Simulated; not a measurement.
# O3PbTi, a composed functional +U: a self-consistent calculation at fixed positions

Program: an electronic-structure code (development build), plane waves with its own PAW datasets. The cell is strained, with displaced atoms. It was generated, and needn't be a real material.

## Input

Lengths are in Å, energies in eV and positions fractional. Keys for the starting density, mixing and convergence are left out.

```yaml
crystal:
  lattice:
    - [3.8209097, -0.01952357, 0.01687227]
    - [-0.01952357, 3.83580561, 0.00443084]
    - [0.0178702, 0.0046929, 4.02994139]
  atoms:
    - { symbol: O, position: [0.49311532, 0.00336733, 0.61225802] }
    - { symbol: O, position: [0.00231393, 0.51221444, 0.61110588] }
    - { symbol: O, position: [0.5015945, 0.50090584, 0.1354535] }
    - { symbol: Pb, position: [0.00306204, 0.9952558, 0.99282615] }
    - { symbol: Ti, position: [0.50793076, 0.50365387, 0.52430869] }
kpoints:
  mp_grid: { grid: [5, 5, 5], shift: [0.0, 0.0, 0.0] }
magnetization:
  spin_polarized: false
scf:
  occupations: { method: fermi_dirac }
hamiltonian:
  pseudopotentials: { kind: paw }
  xc: { exchange: r2scan, correlation: pbesol }
  hubbard: { projectors: atomic, sites: [{ species: Ti, l: d, u_eff: 1.7 }] }
basis:
  ecutwfc: 500
```

## Result

- Free energy: -16155.6187 eV per cell, -3231.1237 eV per atom (its zero depends on the PAW datasets)
- Energy extrapolated to zero smearing: -16155.6187 eV per cell
- Valence electrons: 44
- k-points at the start of the run: 63
- Spin: not polarised

Electrons near each atom are the smooth valence density's integral over a sphere (radii in Å: O 0.95, Pb 1.40, Ti 1.40). The spheres may overlap, only waves up to 11 Å⁻¹ are summed, and the values aren't ionic charges.

| Atom | Electrons |
|---|---|
| O 1 | 5.82 |
| O 2 | 5.83 |
| O 3 | 5.96 |
| Pb 4 | 11.89 |
| Ti 5 | 13.01 |

Eigenvalues of the Hubbard occupation matrices (for one spin):

- Ti 5 3d: 0.26 0.37 0.37 0.45 0.52

Long-wave Fourier components of the smooth valence density, as the integral over the cell of the density times exp(-iG·r), in electrons:

| h k l | d, Å | Re | Im |
|---|---|---|---|
| 0 0 1 | 4.030 | -3.66 | 4.49 |
| 0 1 0 | 3.836 | -4.32 | 0.77 |
| 1 0 0 | 3.821 | -4.31 | 0.01 |
| 1 0 1 | 2.785 | 10.9 | 2.23 |
| 0 1 1 | 2.782 | 10.6 | 2.39 |
| 0 1 -1 | 2.775 | 10.9 | -2.64 |
| 1 0 -1 | 2.760 | 10.5 | -2.69 |
| 1 -1 0 | 2.721 | 9.09 | -1.06 |
| 1 1 0 | 2.693 | 8.99 | -0.19 |
| 1 -1 1 | 2.260 | 7.94 | -6.08 |
| 1 -1 -1 | 2.250 | 7.24 | 6.52 |
| 1 1 1 | 2.247 | 7.42 | -6.05 |
| 1 1 -1 | 2.231 | 7.62 | 6.45 |
| 0 0 2 | 2.015 | 9.50 | -10.3 |

This state isn't known to be the ground state.
